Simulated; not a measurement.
# CdBiS2, PBE: a self-consistent calculation at fixed positions

Program: an electronic-structure code (development build), plane waves with its own PAW datasets. The cell is a known structure type with other elements put in, at an estimated volume. It was generated, and needn't be a real material.

## Input

Lengths are in Å, energies in eV and positions fractional. Keys for the starting density, mixing and convergence are left out.

```yaml
crystal:
  lattice:
    - [1.832628, 3.174201, 0.0]
    - [-1.832628, 3.174201, 0.0]
    - [0.0, 0.0, 6.847843]
  atoms:
    - { symbol: Cd, position: [0.0, 0.0, 0.0] }
    - { symbol: Bi, position: [0.0, 0.0, 0.5] }
    - { symbol: S, position: [0.3333, 0.3334, 0.245] }
    - { symbol: S, position: [0.6667, 0.6666, 0.755] }
kpoints:
  mp_grid: { grid: [6, 6, 3], shift: [0.0, 0.0, 0.5] }
magnetization:
  spin_polarized: false
scf:
  occupations: { method: gaussian, width: 0.0482 }
  lower_state_search: "off"
hamiltonian:
  pseudopotentials: { kind: paw }
  xc: pbe
basis:
  ecutwfc: 420
```

## Result

- Free energy: -22455.2865 eV per cell, -5613.8216 eV per atom (its zero depends on the PAW datasets)
- Energy extrapolated to zero smearing: -22455.2840 eV per cell
- Valence electrons: 47
- k-points at the start of the run: 34
- Spin: not polarised

Electrons near each atom are the smooth valence density's integral over a sphere (radii in Å: Cd 1.40, Bi 1.40, S 1.32). The spheres may overlap, only waves up to 11 Å⁻¹ are summed, and the values aren't ionic charges.

| Atom | Electrons |
|---|---|
| Cd 1 | 18.76 |
| Bi 2 | 12.82 |
| S 3 | 5.40 |
| S 4 | 5.40 |

Long-wave Fourier components of the smooth valence density, as its integral over the cell times exp(-iG·r), in electrons:

| h k l | d, Å | Re | Im |
|---|---|---|---|
| 0 0 1 | 6.848 | 5.70 | 0.00 |
| 0 0 2 | 3.424 | 17.1 | 0.00 |
| 0 1 0 | 3.174 | 19.4 | 0.00 |
| 1 0 0 | 3.174 | 19.4 | 0.00 |
| 1 1 0 | 3.174 | 19.4 | 0.00 |
| 0 1 1 | 2.880 | 1.25 | 0.00 |
| 0 1 -1 | 2.880 | 9.74 | 0.00 |
| 1 0 1 | 2.880 | 1.25 | 0.00 |
| 1 0 -1 | 2.880 | 9.74 | 0.00 |
| 1 1 1 | 2.880 | 9.74 | 0.00 |
| 1 1 -1 | 2.880 | 1.25 | 0.00 |
| 0 1 2 | 2.328 | 18.0 | 0.00 |
| 0 1 -2 | 2.328 | 18.2 | 0.00 |
| 1 0 2 | 2.328 | 18.0 | 0.00 |

This state isn't known to be the ground state.
